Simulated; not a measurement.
# Cu2Al4, r2SCAN: a self-consistent calculation at fixed positions

Program: an electronic-structure code (development build), plane waves with its own PAW datasets. The cell is strained, with displaced atoms. It was generated, and needn't be a real material.

## Input

Lengths are in Å, energies in eV and positions fractional. Keys for the starting density, mixing and convergence are left out.

```yaml
crystal:
  lattice:
    - [-0.04432, 0.045824, 4.806111]
    - [2.994387, -2.927446, 2.346985]
    - [3.060602, 2.949342, -2.40212]
  atoms:
    - { symbol: Cu, position: [0.241871, 0.978761, 0.97968] }
    - { symbol: Cu, position: [0.77868, 0.962914, 0.032858] }
    - { symbol: Al, position: [0.666553, 0.538201, 0.862652] }
    - { symbol: Al, position: [0.10435, 0.229561, 0.505014] }
    - { symbol: Al, position: [0.405727, 0.422876, 0.214974] }
    - { symbol: Al, position: [0.845387, 0.843134, 0.476438] }
kpoints:
  mp_grid: { grid: [5, 4, 4], shift: [0.5, 0.0, 0.0] }
magnetization:
  spin_polarized: false
scf:
  occupations: { method: fermi_dirac }
  lower_state_search: "off"
hamiltonian:
  pseudopotentials: { kind: paw }
  xc: r2scan
basis:
  ecutwfc: 500
```

## Result

- Free energy: -15423.8118 eV per cell, -2570.6353 eV per atom (its zero depends on the PAW datasets)
- Energy extrapolated to zero smearing: -15423.7715 eV per cell
- Valence electrons: 50
- k-points at the start of the run: 42
- Spin: not polarised

Electrons near each atom are the smooth valence density's integral over a sphere (radii in Å: Cu 1.40, Al 1.40). The spheres may overlap, only waves up to 11 Å⁻¹ are summed, and the values aren't ionic charges.

| Atom | Electrons |
|---|---|
| Cu 1 | 19.09 |
| Cu 2 | 19.19 |
| Al 3 | 2.28 |
| Al 4 | 2.19 |
| Al 5 | 2.24 |
| Al 6 | 2.43 |

Long-wave Fourier components of the smooth valence density, as its integral over the cell times exp(-iG·r), in electrons:

| h k l | d, Å | Re | Im |
|---|---|---|---|
| 0 0 1 | 4.249 | 31.0 | -1.74 |
| 0 1 0 | 4.217 | 30.7 | 5.51 |
| 1 0 -1 | 3.798 | -2.56 | -0.12 |
| 1 0 0 | 3.767 | 3.73 | 0.34 |
| 1 1 0 | 3.730 | 1.95 | 0.24 |
| 1 1 -1 | 3.696 | -3.82 | -0.80 |
| 0 1 1 | 3.027 | 27.8 | 4.33 |
| 0 1 -1 | 2.961 | 27.2 | 6.38 |
| 2 1 -1 | 2.402 | -25.6 | -2.47 |
| 1 -1 -1 | 2.371 | -0.06 | 0.01 |
| 1 0 -2 | 2.364 | -5.49 | -0.07 |
| 1 1 1 | 2.349 | 5.87 | 0.45 |
| 1 -1 0 | 2.347 | 4.10 | -1.04 |
| 1 0 1 | 2.342 | 7.03 | -0.74 |

This state isn't known to be the ground state.
